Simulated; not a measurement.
# Y2H4C, r2SCAN: a self-consistent calculation at fixed positions

Program: an electronic-structure code (development build), plane waves with its own PAW datasets. The cell is a crystal's, with a point defect. It was generated, and needn't be a real material.

## Input

Lengths are in Å, energies in eV and positions fractional. Keys for the starting density, mixing and convergence are left out.

```yaml
crystal:
  lattice:
    - [-2.680113, -0.028864, 2.695047]
    - [2.656522, -0.015724, 2.671456]
    - [0.01314, 5.247834, -0.044588]
  atoms:
    - { symbol: "Y", position: [0.981304, 0.0256, 0.007761] }
    - { symbol: "Y", position: [0.466084, 0.510833, 0.511355] }
    - { symbol: H, position: [0.978322, 0.456405, 0.260421] }
    - { symbol: H, position: [0.478855, 0.029817, 0.722367] }
    - { symbol: H, position: [0.005901, 0.529766, 0.754772] }
    - { symbol: H, position: [0.506703, 0.019125, 0.232059] }
    - { symbol: C, position: [0.037949, 0.894004, 0.45674] }
kpoints:
  mp_grid: { grid: [5, 5, 4], shift: [0.0, 0.5, 0.5] }
magnetization:
  spin_polarized: false
scf:
  occupations: { method: fermi_dirac, width: 0.0509 }
  lower_state_search: "off"
hamiltonian:
  pseudopotentials: { kind: paw }
  xc: r2scan
basis:
  ecutwfc: 500
```

## Result

- Free energy: -8035.0381 eV per cell, -1147.8626 eV per atom (its zero depends on the PAW datasets)
- Energy extrapolated to zero smearing: -8035.0324 eV per cell
- Valence electrons: 30
- k-points at the start of the run: 50
- Spin: not polarised

Electrons near each atom are the smooth valence density's integral over a sphere (radii in Å: Y 1.40, H 0.66, C 1.06). The spheres may overlap, only waves up to 11 Å⁻¹ are summed, and the values aren't ionic charges.

| Atom | Electrons |
|---|---|
| Y 1 | 8.92 |
| Y 2 | 9.05 |
| H 3 | 0.65 |
| H 4 | 0.67 |
| H 5 | 0.67 |
| H 6 | 0.66 |
| C 7 | 3.52 |

Long-wave Fourier components of the smooth valence density, as its integral over the cell times exp(-iG·r), in electrons:

| h k l | d, Å | Re | Im |
|---|---|---|---|
| 0 0 1 | 5.247 | -3.40 | -0.74 |
| 1 0 0 | 3.800 | 2.94 | -1.33 |
| 0 1 0 | 3.767 | 2.30 | 0.85 |
| 1 0 -1 | 3.101 | 8.22 | 3.64 |
| 0 1 -1 | 3.072 | 8.78 | -1.44 |
| 1 0 1 | 3.056 | 8.52 | 1.08 |
| 0 1 1 | 3.048 | 8.76 | -3.95 |
| 1 1 0 | 2.683 | 8.46 | 1.41 |
| 1 -1 0 | 2.668 | 7.31 | 0.65 |
| 0 0 2 | 2.624 | 7.97 | -0.27 |
| 1 1 -1 | 2.405 | -1.32 | -0.95 |
| 1 -1 -1 | 2.383 | -0.84 | 1.52 |
| 1 -1 1 | 2.374 | -0.95 | 1.03 |
| 1 1 1 | 2.373 | -1.65 | -1.82 |

This state isn't known to be the ground state.
